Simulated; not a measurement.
# B3LiCa3N6, PBE: a self-consistent calculation at fixed positions

Program: an electronic-structure code (development build), plane waves with its own PAW datasets. The cell is a crystal's, with a point defect. It was generated, and needn't be a real material.

## Input

Lengths are in Å, energies in eV and positions fractional. Keys for the starting density, mixing and convergence are left out.

```yaml
crystal:
  lattice:
    - [-3.538944, 3.501314, 3.455114]
    - [3.564177, -3.537042, 3.516074]
    - [3.534758, 3.532856, -3.490842]
  atoms:
    - { symbol: B, position: [0.00657, 0.498083, 0.506648] }
    - { symbol: B, position: [0.518482, 0.002727, 0.506619] }
    - { symbol: B, position: [0.50783, 0.491747, 0.004076] }
    - { symbol: Li, position: [0.002565, 0.98053, 0.004427] }
    - { symbol: Ca, position: [0.474738, 0.492168, 0.481334] }
    - { symbol: Ca, position: [0.98645, 0.98846, 0.4932] }
    - { symbol: Ca, position: [0.961739, 0.463316, 0.998912] }
    - { symbol: "N", position: [0.015905, 0.347332, 0.337605] }
    - { symbol: "N", position: [0.295397, 0.967139, 0.275366] }
    - { symbol: "N", position: [0.013691, 0.678917, 0.681739] }
    - { symbol: "N", position: [0.698395, 0.999484, 0.67256] }
    - { symbol: "N", position: [0.284141, 0.286811, 0.992187] }
    - { symbol: "N", position: [0.678974, 0.674146, 0.994433] }
kpoints:
  mp_grid: { grid: [4, 4, 4], shift: [0.5, 0.0, 0.0] }
magnetization:
  spin_polarized: true
scf:
  occupations: { method: cold, width: 0.1718 }
hamiltonian:
  pseudopotentials: { kind: paw }
  xc: pbe
total_charge: 1
basis:
  ecutwfc: 420
```

## Result

- Free energy: -8438.3795 eV per cell, -649.1061 eV per atom (its zero depends on the PAW datasets)
- Energy extrapolated to zero smearing: -8438.3842 eV per cell
- Valence electrons: 71
- k-points at the start of the run: 32
- Spin: collinear
- Total spin moment of the cell: about 1.0 μB

Electrons near each atom are the smooth valence density's integral over a sphere (radii in Å: B 1.15, Li 1.40, Ca 1.40, N 1.02). The spheres may overlap, only waves up to 11 Å⁻¹ are summed, and the values aren't ionic charges. The spin moments are the program's own, from other spheres that don't overlap.

| Atom | Electrons | Spin moment, μB |
|---|---|---|
| B 1 | 5.47 | -0.01 |
| B 2 | 4.40 | -0.01 |
| B 3 | 4.31 | 0.01 |
| Li 4 | 3.21 | 0.00 |
| Ca 5 | 8.48 | 0.01 |
| Ca 6 | 8.48 | 0.01 |
| Ca 7 | 8.53 | -0.01 |
| N 8 | 5.26 | 0.13 |
| N 9 | 4.75 | 0.33 |
| N 10 | 5.06 | 0.23 |
| N 11 | 5.19 | 0.08 |
| N 12 | 4.82 | -0.28 |
| N 13 | 5.08 | -0.10 |

Long-wave Fourier components of the smooth valence density, as its integral over the cell times exp(-iG·r), in electrons:

| h k l | d, Å | Re | Im |
|---|---|---|---|
| 1 -1 0 | 4.999 | 8.81 | 1.06 |
| 0 0 1 | 4.994 | -5.31 | -0.91 |
| 0 1 0 | 4.992 | -5.88 | -0.50 |
| 0 1 -1 | 4.977 | -4.97 | -2.45 |
| 1 0 -1 | 4.956 | 9.47 | 0.38 |
| 1 0 0 | 4.926 | 11.2 | 0.36 |
| 1 -1 -1 | 3.549 | -1.19 | -2.81 |
| 1 -1 1 | 3.517 | -2.35 | -3.66 |
| 1 1 -1 | 3.485 | -1.89 | -6.42 |
| 1 -2 0 | 2.898 | -3.12 | -1.37 |
| 1 -2 1 | 2.886 | -4.93 | -0.24 |
| 0 1 1 | 2.886 | -11.9 | -0.77 |
| 1 0 -2 | 2.882 | -2.30 | 2.29 |
| 0 1 -2 | 2.877 | -14.8 | 1.09 |

This state isn't known to be the ground state.
